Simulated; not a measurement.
# ThAg2, a composed functional: a self-consistent calculation at fixed positions

Program: an electronic-structure code (development build), plane waves with its own PAW datasets. The cell matches entry 1509724 of the Crystallography Open Database, at 1.000 times its volume per atom.

## Input

Lengths are in Å, energies in eV and positions fractional. Keys for the starting density, mixing and convergence are left out.

```yaml
crystal:
  lattice:
    - [4.8367647, 0.0, 0.0]
    - [-2.41838235, 4.18875622, 0.0]
    - [0.0, 0.0, 3.35383684]
  atoms:
    - { symbol: Th, position: [0.0, 0.0, 0.0] }
    - { symbol: Ag, position: [0.3333, 0.6667, 0.5] }
    - { symbol: Ag, position: [0.6666, 0.3333, 0.5] }
kpoints:
  mp_grid: { grid: [4, 4, 5], shift: [0.0, 0.0, 0.5] }
magnetization:
  spin_polarized: false
scf:
  occupations: { method: fermi_dirac }
  lower_state_search: "off"
hamiltonian:
  pseudopotentials: { kind: paw }
  xc: { exchange: { rpw86: 0.34, rpbe: 0.66 }, correlation: lda }
basis:
  ecutwfc: 420
```

## Result

- Free energy: -28714.4974 eV per cell, -9571.4991 eV per atom (its zero depends on the PAW datasets)
- Energy extrapolated to zero smearing: -28714.4440 eV per cell
- Valence electrons: 50
- k-points at the start of the run: 21
- Spin: not polarised

Electrons near each atom are the smooth valence density's integral over a sphere (radii in Å: Th 1.40, Ag 1.40). The spheres may overlap, only waves up to 11 Å⁻¹ are summed, and the values aren't ionic charges.

| Atom | Electrons |
|---|---|
| Th 1 | 8.60 |
| Ag 2 | 18.23 |
| Ag 3 | 18.23 |

Long-wave Fourier components of the smooth valence density, as its integral over the cell times exp(-iG·r), in electrons:

| h k l | d, Å | Re | Im |
|---|---|---|---|
| 1 0 0 | 4.189 | -8.79 | 0.00 |
| 1 -1 0 | 4.189 | -8.79 | 0.00 |
| 0 1 0 | 4.189 | -8.79 | 0.00 |
| 0 0 1 | 3.354 | -22.8 | 0.00 |
| 1 0 1 | 2.618 | 14.0 | 0.00 |
| 1 0 -1 | 2.618 | 14.0 | 0.00 |
| 1 -1 1 | 2.618 | 14.0 | 0.00 |
| 1 -1 -1 | 2.618 | 14.0 | 0.00 |
| 0 1 1 | 2.618 | 14.0 | 0.00 |
| 0 1 -1 | 2.618 | 14.0 | 0.00 |
| 2 -1 0 | 2.418 | 23.2 | 0.01 |
| 1 1 0 | 2.418 | 23.2 | 0.01 |
| 1 -2 0 | 2.418 | 23.2 | 0.01 |
| 2 0 0 | 2.094 | -7.52 | -0.01 |

This state isn't known to be the ground state.
